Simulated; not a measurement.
# PtI4, LDA: a self-consistent calculation at fixed positions

Program: an electronic-structure code (development build), plane waves with its own PAW datasets. The cell is a known structure type with other elements put in, at an estimated volume, with no exact symmetry. It was generated, and needn't be a real material.

## Input

Lengths are in Å, energies in eV and positions fractional. Keys for the starting density, mixing and convergence are left out.

```yaml
crystal:
  lattice:
    - [5.96165292, 0.04808865, 0.33381253]
    - [0.04808865, 6.00370254, 0.11706513]
    - [0.33381253, 0.11706513, 6.11409714]
  atoms:
    - { symbol: Pt, position: [0.002053, 0.004081, 0.995682] }
    - { symbol: I, position: [0.244943, 0.237863, 0.272423] }
    - { symbol: I, position: [0.761007, 0.719209, 0.253726] }
    - { symbol: I, position: [0.2668, 0.763901, 0.724771] }
    - { symbol: I, position: [0.765117, 0.239713, 0.755725] }
kpoints:
  mp_grid: { grid: [3, 3, 3], shift: [0.5, 0.0, 0.0] }
magnetization:
  spin_polarized: false
scf:
  occupations: { method: fermi_dirac }
  lower_state_search: "off"
hamiltonian:
  pseudopotentials: { kind: paw }
  xc: lda
basis:
  ecutwfc: 420
```

## Result

- Free energy: -41666.7045 eV per cell, -8333.3409 eV per atom (its zero depends on the PAW datasets)
- Energy extrapolated to zero smearing: -41666.5877 eV per cell
- Valence electrons: 86
- k-points at the start of the run: 14
- Spin: not polarised

Electrons near each atom are the smooth valence density's integral over a sphere (radii in Å: Pt 1.40, I 1.40). The spheres may overlap, only waves up to 11 Å⁻¹ are summed, and the values aren't ionic charges.

| Atom | Electrons |
|---|---|
| Pt 1 | 16.86 |
| I 2 | 14.94 |
| I 3 | 14.97 |
| I 4 | 14.97 |
| I 5 | 15.01 |

Long-wave Fourier components of the smooth valence density, as its integral over the cell times exp(-iG·r), in electrons:

| h k l | d, Å | Re | Im |
|---|---|---|---|
| 0 0 1 | 6.083 | 11.5 | 0.35 |
| 0 1 0 | 6.000 | 16.2 | -0.64 |
| 1 0 0 | 5.934 | 16.9 | -0.23 |
| 1 0 1 | 4.502 | 14.1 | 2.85 |
| 0 1 1 | 4.354 | 13.6 | 2.49 |
| 1 1 0 | 4.247 | 13.5 | -6.29 |
| 0 1 -1 | 4.194 | 13.2 | -5.09 |
| 1 -1 0 | 4.192 | 13.2 | -1.40 |
| 1 0 -1 | 4.032 | 13.4 | 4.66 |
| 1 1 1 | 3.667 | 13.0 | 46.5 |
| 1 -1 1 | 3.538 | 6.38 | -44.2 |
| 1 -1 -1 | 3.372 | 16.8 | 43.3 |
| 1 1 -1 | 3.322 | 12.4 | -43.3 |
| 0 0 2 | 3.041 | -28.8 | 1.49 |

This state isn't known to be the ground state.
